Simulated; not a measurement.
# Cu4S2O10, PBE +U: a self-consistent calculation at fixed positions

Program: an electronic-structure code (development build), plane waves with its own PAW datasets. The cell is a slab in vacuum. It was generated, and needn't be a real material.

## Input

Lengths are in Å, energies in eV and positions fractional. Keys for the starting density, mixing and convergence are left out.

```yaml
crystal:
  lattice:
    - [7.199051, 0.0, 0.0]
    - [0.985999, -5.557574, 0.0]
    - [0.0, 0.0, 21.28892579]
  atoms:
    - { symbol: Cu, position: [0.825641, 0.277144, 0.51215622], spin: 1.0 }
    - { symbol: Cu, position: [0.98639, 0.513215, 0.41308706], spin: 1.0 }
    - { symbol: Cu, position: [0.48757, 0.467748, 0.58872691], spin: 1.0 }
    - { symbol: Cu, position: [0.143699, 0.016575, 0.44047104], spin: 1.0 }
    - { symbol: S, position: [0.568234, 0.771416, 0.4689476] }
    - { symbol: S, position: [0.066944, 0.773194, 0.55628466] }
    - { symbol: O, position: [0.588439, 0.955248, 0.50268789] }
    - { symbol: O, position: [0.038173, 0.577576, 0.52257628] }
    - { symbol: O, position: [0.230037, 0.73114, 0.59389726] }
    - { symbol: O, position: [0.405641, 0.764275, 0.44472467] }
    - { symbol: O, position: [0.920674, 0.250172, 0.44122589] }
    - { symbol: O, position: [0.72843, 0.252984, 0.60073138] }
    - { symbol: O, position: [0.576487, 0.541049, 0.50550574] }
    - { symbol: O, position: [0.238587, 0.341917, 0.39926862] }
    - { symbol: O, position: [0.029109, 0.026395, 0.53409437] }
    - { symbol: O, position: [0.723241, 0.761566, 0.4211881] }
kpoints:
  mp_grid: { grid: [3, 3, 1], shift: [0.0, 0.5, 0.0] }
magnetization:
  spin_polarized: true
scf:
  occupations: { method: fermi_dirac, width: 0.025 }
  lower_state_search: "off"
hamiltonian:
  pseudopotentials: { kind: paw }
  xc: pbe
  hubbard: { projectors: atomic, sites: [{ species: Cu, l: d, u_eff: 5.47 }] }
efield:
  axis: 3
  dipole_correction: true
  amplitude: 0.239
basis:
  ecutwfc: 420
```

## Result

- Free energy: -33953.0927 eV per cell, -2122.0683 eV per atom (its zero depends on the PAW datasets)
- Energy extrapolated to zero smearing: -33953.0824 eV per cell
- Valence electrons: 148
- k-points at the start of the run: 5
- Spin: collinear
- Total spin moment of the cell: about 4.0 μB

Electrons near each atom are the smooth valence density's integral over a sphere (radii in Å: Cu 1.40, S 1.32, O 0.95). The spheres may overlap, only waves up to 11 Å⁻¹ are summed, and the values aren't ionic charges. The spin moments are the program's own, from other spheres that don't overlap.

| Atom | Electrons | Spin moment, μB |
|---|---|---|
| Cu 1 | 19.52 | 0.55 |
| Cu 2 | 19.00 | 0.43 |
| Cu 3 | 18.45 | 0.26 |
| Cu 4 | 18.49 | 0.29 |
| S 5 | 12.17 | 0.00 |
| S 6 | 9.74 | -0.06 |
| O 7 | 6.24 | 0.02 |
| O 8 | 6.04 | -0.06 |
| O 9 | 5.98 | -0.05 |
| O 10 | 6.26 | 0.03 |
| O 11 | 5.81 | 0.43 |
| O 12 | 5.38 | 0.78 |
| O 13 | 5.94 | 0.14 |
| O 14 | 5.31 | 0.93 |
| O 15 | 5.92 | -0.01 |
| O 16 | 5.89 | 0.06 |

Long-wave Fourier components of the smooth valence density, as its integral over the cell times exp(-iG·r), in electrons:

| h k l | d, Å | Re | Im |
|---|---|---|---|
| 0 0 1 | 21.289 | -134 | -5.76 |
| 0 0 2 | 10.645 | 98.2 | 10.8 |
| 0 0 3 | 7.096 | -50.8 | -14.2 |
| 1 0 0 | 7.088 | 19.9 | 4.98 |
| 1 0 1 | 6.725 | -23.2 | -24.0 |
| 1 0 -1 | 6.725 | -14.3 | 11.5 |
| 1 0 2 | 5.900 | 23.3 | 39.0 |
| 1 0 -2 | 5.900 | 7.74 | -19.9 |
| 0 1 0 | 5.558 | -20.9 | -6.91 |
| 0 1 1 | 5.377 | 18.7 | 1.45 |
| 0 1 -1 | 5.377 | 14.1 | 11.3 |
| 0 0 4 | 5.322 | 6.41 | 15.1 |
| 1 0 3 | 5.015 | -20.1 | -45.3 |
| 1 0 -3 | 5.015 | -1.31 | 17.2 |

This state isn't known to be the ground state.
